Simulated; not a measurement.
# La4Si4Mg4, PBE: a self-consistent calculation at fixed positions

Program: an electronic-structure code (development build), plane waves with its own PAW datasets. The cell is a known structure type with other elements put in, then strained and with its atoms displaced. It was generated, and needn't be a real material.

## Input

Lengths are in Å, energies in eV and positions fractional. Keys for the starting density, mixing and convergence are left out.

```yaml
crystal:
  lattice:
    - [7.454017, -0.099996, 0.144097]
    - [-0.059264, 4.616633, -0.059722]
    - [0.160577, -0.112294, 8.737924]
  atoms:
    - { symbol: La, position: [0.025669, 0.248118, 0.673134] }
    - { symbol: La, position: [0.492347, 0.756465, 0.188859] }
    - { symbol: La, position: [0.510248, 0.262917, 0.816625] }
    - { symbol: La, position: [0.97552, 0.732284, 0.302988] }
    - { symbol: Si, position: [0.26767, 0.250057, 0.396573] }
    - { symbol: Si, position: [0.227968, 0.739944, 0.88405] }
    - { symbol: Si, position: [0.781214, 0.232603, 0.111886] }
    - { symbol: Si, position: [0.715308, 0.778494, 0.611398] }
    - { symbol: Mg, position: [0.13953, 0.260564, 0.066402] }
    - { symbol: Mg, position: [0.355312, 0.746422, 0.57593] }
    - { symbol: Mg, position: [0.640791, 0.235326, 0.436505] }
    - { symbol: Mg, position: [0.847359, 0.762322, 0.937455] }
kpoints:
  mp_grid: { grid: [3, 4, 2], shift: [0.0, 0.5, 0.0] }
magnetization:
  spin_polarized: false
scf:
  occupations: { method: fermi_dirac }
  lower_state_search: "off"
hamiltonian:
  pseudopotentials: { kind: paw }
  xc: pbe
basis:
  ecutwfc: 420
```

## Result

- Free energy: -35244.5501 eV per cell, -2937.0458 eV per atom (its zero depends on the PAW datasets)
- Energy extrapolated to zero smearing: -35244.4064 eV per cell
- Valence electrons: 100
- k-points at the start of the run: 12
- Spin: not polarised

Electrons near each atom are the smooth valence density's integral over a sphere (radii in Å: La 1.40, Si 1.40, Mg 1.40). The spheres may overlap, only waves up to 11 Å⁻¹ are summed, and the values aren't ionic charges.

| Atom | Electrons |
|---|---|
| La 1 | 8.21 |
| La 2 | 8.21 |
| La 3 | 8.21 |
| La 4 | 8.22 |
| Si 5 | 3.19 |
| Si 6 | 3.18 |
| Si 7 | 3.24 |
| Si 8 | 3.19 |
| Mg 9 | 8.98 |
| Mg 10 | 9.00 |
| Mg 11 | 8.97 |
| Mg 12 | 8.97 |

Long-wave Fourier components of the smooth valence density, as its integral over the cell times exp(-iG·r), in electrons:

| h k l | d, Å | Re | Im |
|---|---|---|---|
| 0 0 1 | 8.731 | -0.01 | -0.03 |
| 1 0 0 | 7.448 | -0.51 | 0.31 |
| 1 0 1 | 5.774 | 10.7 | -0.56 |
| 1 0 -1 | 5.565 | 6.80 | 2.13 |
| 0 1 0 | 4.614 | 0.30 | -0.04 |
| 0 0 2 | 4.366 | 5.61 | -2.17 |
| 0 1 -1 | 4.122 | -4.40 | 0.94 |
| 0 1 1 | 4.038 | 3.02 | 1.14 |
| 1 -1 0 | 3.968 | 0.65 | 2.98 |
| 1 1 0 | 3.878 | -2.11 | 1.41 |
| 1 0 2 | 3.829 | -12.1 | -0.64 |
| 2 0 0 | 3.724 | 6.84 | -0.85 |
| 1 0 -2 | 3.707 | 13.3 | 2.25 |
| 1 -1 1 | 3.670 | 16.2 | 0.99 |

This state isn't known to be the ground state.
